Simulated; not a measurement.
# Os2MoMgO6, B3LYP: a self-consistent calculation at fixed positions

Program: an electronic-structure code (development build), plane waves with its own PAW datasets. The cell is a known structure type with other elements put in, at an estimated volume. It was generated, and needn't be a real material.

## Input

Lengths are in Å, energies in eV and positions fractional. Keys for the starting density, mixing and convergence are left out.

```yaml
crystal:
  lattice:
    - [-0.001335, 5.0925, 0.0]
    - [5.091284, 0.0, 0.0]
    - [2.545606, 2.544856, -3.622123]
  atoms:
    - { symbol: Os, position: [0.25154, 0.7515, 0.4998] }
    - { symbol: Os, position: [0.74846, 0.2485, 0.5002] }
    - { symbol: Mo, position: [0.0, 0.0, 0.0] }
    - { symbol: Mg, position: [0.5, 0.5, 0.0] }
    - { symbol: O, position: [0.23148, 0.2408, 0.50606] }
    - { symbol: O, position: [0.76852, 0.7592, 0.49394] }
    - { symbol: O, position: [0.2188, 0.25862, 0.01536] }
    - { symbol: O, position: [0.7812, 0.74138, 0.98464] }
    - { symbol: O, position: [0.26686, 0.77728, 0.0164] }
    - { symbol: O, position: [0.73314, 0.22272, 0.9836] }
kpoints:
  mp_grid: { grid: [3, 3, 3], shift: [0, 0, 0] }
magnetization:
  spin_polarized: false
scf:
  occupations: { method: gaussian, width: 0.1346 }
hamiltonian:
  pseudopotentials: { kind: paw }
  xc: b3lyp
basis:
  ecutwfc: 420
```

## Result

The hybrid ran on the mesh above. Its free energy and density were then corrected to a 4×4×5 mesh, by adding the change that a BLYP run showed between the two meshes.

- Free energy: -33089.2718 eV per cell, -3308.9272 eV per atom (its zero depends on the PAW datasets)
- Valence electrons: 92
- k-points at the start of the run: 14
- Spin: not polarised

Electrons near each atom are the smooth valence density's integral over a sphere (radii in Å: Os 1.40, Mo 1.40, Mg 1.40, O 0.95). The spheres may overlap, only waves up to 11 Å⁻¹ are summed, and the values aren't ionic charges.

| Atom | Electrons |
|---|---|
| Os 1 | 14.34 |
| Os 2 | 14.34 |
| Mo 3 | 15.68 |
| Mg 4 | 11.93 |
| O 5 | 5.90 |
| O 6 | 5.90 |
| O 7 | 5.91 |
| O 8 | 5.91 |
| O 9 | 5.92 |
| O 10 | 5.92 |

Long-wave Fourier components of the smooth valence density, as its integral over the cell times exp(-iG·r), in electrons:

| h k l | d, Å | Re | Im |
|---|---|---|---|
| 1 0 0 | 4.167 | 3.49 | 0.00 |
| 0 1 1 | 4.166 | 2.45 | 0.00 |
| 1 0 1 | 4.165 | -0.13 | 0.00 |
| 0 1 0 | 4.165 | 3.60 | 0.00 |
| 0 0 1 | 3.622 | 5.14 | 0.00 |
| 1 -1 0 | 3.601 | 4.99 | 0.00 |
| 1 1 1 | 3.600 | 4.52 | 0.00 |
| 1 -1 -1 | 2.554 | 19.8 | 0.00 |
| 1 1 0 | 2.554 | 20.0 | 0.00 |
| 1 -1 1 | 2.553 | 20.0 | 0.00 |
| 1 1 2 | 2.553 | 19.2 | 0.00 |
| 2 0 1 | 2.546 | 20.5 | 0.00 |
| 0 2 1 | 2.546 | 21.0 | 0.00 |
| 0 1 2 | 2.182 | -0.24 | 0.00 |

This state isn't known to be the ground state.
